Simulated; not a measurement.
# Au5Eu, a composed functional: a self-consistent calculation at fixed positions

Program: an electronic-structure code (development build), plane waves with its own PAW datasets. The cell is a slab in vacuum. It was generated, and needn't be a real material.

## Input

Lengths are in Å, energies in eV and positions fractional. Keys for the starting density, mixing and convergence are left out.

```yaml
crystal:
  lattice:
    - [5.425151, 0.0, 0.0]
    - [-0.096725, -4.513442, 0.0]
    - [0.0, 0.0, 15.90721]
  atoms:
    - { symbol: Au, position: [0.791153, 0.03355, 0.071641] }
    - { symbol: Au, position: [0.862516, 0.022118, 0.27508] }
    - { symbol: Eu, position: [0.325354, 0.019162, 0.171461] }
    - { symbol: Au, position: [0.800139, 0.509721, 0.169736] }
    - { symbol: Au, position: [0.029843, 0.50974, 0.027004] }
    - { symbol: Au, position: [0.52298, 0.552953, 0.028572] }
kpoints:
  mp_grid: { grid: [4, 4, 1], shift: [0.5, 0.0, 0.0] }
magnetization:
  spin_polarized: false
scf:
  occupations: { method: fermi_dirac }
  lower_state_search: "off"
hamiltonian:
  pseudopotentials: { kind: paw }
  xc: { exchange: { pbe: 0.19, slater: 0.81 }, correlation: lda }
basis:
  ecutwfc: 420
```

## Result

- Free energy: -73292.7225 eV per cell, -12215.4538 eV per atom (its zero depends on the PAW datasets)
- Energy extrapolated to zero smearing: -73292.2105 eV per cell
- Valence electrons: 112
- k-points at the start of the run: 8
- Spin: not polarised

Electrons near each atom are the smooth valence density's integral over a sphere (radii in Å: Au 1.40, Eu 1.40). The spheres may overlap, only waves up to 11 Å⁻¹ are summed, and the values aren't ionic charges.

| Atom | Electrons |
|---|---|
| Au 1 | 17.99 |
| Au 2 | 17.74 |
| Eu 3 | 14.66 |
| Au 4 | 17.94 |
| Au 5 | 17.92 |
| Au 6 | 17.86 |

Long-wave Fourier components of the smooth valence density, as the integral over the cell of the density times exp(-iG·r), in electrons:

| h k l | d, Å | Re | Im |
|---|---|---|---|
| 0 0 1 | 15.907 | 67.4 | -63.8 |
| 0 0 2 | 7.954 | 9.56 | -48.0 |
| 1 0 0 | 5.424 | 13.4 | 30.7 |
| 0 0 3 | 5.302 | 9.08 | -15.4 |
| 1 0 1 | 5.134 | 22.9 | 2.02 |
| 1 0 -1 | 5.134 | -20.1 | 23.8 |
| 0 1 0 | 4.513 | -2.16 | 0.01 |
| 1 0 2 | 4.481 | 4.13 | -2.98 |
| 1 0 -2 | 4.481 | -16.9 | -5.41 |
| 0 1 1 | 4.342 | -21.8 | -10.7 |
| 0 1 -1 | 4.342 | -16.1 | 16.6 |
| 0 0 4 | 3.977 | 19.3 | -16.9 |
| 0 1 2 | 3.925 | -29.7 | 10.6 |
| 0 1 -2 | 3.925 | -29.2 | 0.37 |

This state isn't known to be the ground state. Spin polarisation was switched off, and a magnetic state may lie much lower.
